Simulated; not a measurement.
# K6Ni2, PBE with spin-orbit coupling: a self-consistent calculation at fixed positions

Program: an electronic-structure code (development build), plane waves with its own PAW datasets. The cell is a known structure type with other elements put in, at an estimated volume. It was generated, and needn't be a real material.

## Input

Lengths are in Å, energies in eV and positions fractional. Keys for the starting density, mixing and convergence are left out.

```yaml
crystal:
  lattice:
    - [0.0, 0.0, 7.52938961]
    - [6.0626639, -4.2930735, 3.7646953]
    - [6.0626639, 4.2930735, -3.7646953]
  atoms:
    - { symbol: K, position: [0.5, 0.0, 0.5] }
    - { symbol: K, position: [0.0, 0.0, 0.5] }
    - { symbol: K, position: [0.5, 0.5, 0.0] }
    - { symbol: K, position: [0.0, 0.5, 0.0] }
    - { symbol: Ni, position: [0.5, 0.0, 0.0], spin: 2, spin_axis: [0.72797, 0.51548, -0.45204] }
    - { symbol: K, position: [0.5, 0.5, 0.5] }
    - { symbol: K, position: [0.0, 0.5, 0.5] }
    - { symbol: Ni, position: [0.0, 0.0, 0.0], spin: -2, spin_axis: [0.72797, 0.51548, -0.45204] }
kpoints:
  mp_grid: { grid: [3, 3, 3], shift: [0.0, 0.5, 0.5] }
magnetization:
  noncollinear: true
  spin_orbit: true
scf:
  occupations: { method: gaussian, width: 0.1543 }
hamiltonian:
  pseudopotentials: { kind: paw_fr }
  xc: pbe
basis:
  ecutwfc: 420
```

## Result

- Free energy: -20901.0138 eV per cell, -2612.6267 eV per atom (its zero depends on the PAW datasets)
- Energy extrapolated to zero smearing: -20900.9480 eV per cell
- Valence electrons: 90
- k-points at the start of the run: 14
- Spin: spinor wavefunctions
- Total spin moment of the cell: about (0.0, 0.0, 0.0) μB

Electrons near each atom are the smooth valence density's integral over a sphere (radii in Å: K 1.40, Ni 1.38). The spheres may overlap, only waves up to 11 Å⁻¹ are summed, and the values aren't ionic charges. The spin moments are the program's own, under a smooth weight round each atom that overlaps its neighbours', so an atom can show some of a neighbour's spin and they needn't add up to the total.

| Atom | Electrons | Spin moment (x, y, z), μB |
|---|---|---|
| K 1 | 7.81 | 0.00, 0.00, 0.00 |
| K 2 | 7.81 | 0.00, 0.00, 0.00 |
| K 3 | 7.81 | 0.00, 0.00, 0.00 |
| K 4 | 7.81 | 0.00, 0.00, 0.00 |
| Ni 5 | 16.91 | 0.00, 0.00, -0.77 |
| K 6 | 7.84 | 0.00, 0.00, 0.00 |
| K 7 | 7.84 | 0.00, 0.00, 0.00 |
| Ni 8 | 16.91 | 0.00, 0.00, 0.77 |

Long-wave Fourier components of the smooth valence density, as its integral over the cell times exp(-iG·r), in electrons:

| h k l | d, Å | Re | Im |
|---|---|---|---|
| 0 0 1 | 7.007 | 18.8 | 0.00 |
| 0 1 0 | 7.007 | 18.8 | 0.00 |
| 0 1 1 | 6.063 | 18.7 | 0.00 |
| 0 1 -1 | 4.293 | 18.3 | 0.00 |
| 2 1 -1 | 3.765 | 18.0 | 0.00 |
| 0 1 2 | 3.657 | 17.8 | 0.00 |
| 0 2 1 | 3.657 | 17.8 | 0.00 |
| 0 0 2 | 3.504 | 62.8 | 0.00 |
| 0 2 0 | 3.504 | 62.8 | 0.00 |
| 2 1 -2 | 3.316 | 17.5 | 0.00 |
| 2 2 -1 | 3.316 | 17.5 | 0.00 |
| 2 0 -1 | 3.316 | 17.5 | 0.00 |
| 2 1 0 | 3.316 | 17.5 | 0.00 |
| 2 0 -2 | 3.198 | 59.8 | 0.00 |

This state isn't known to be the ground state.
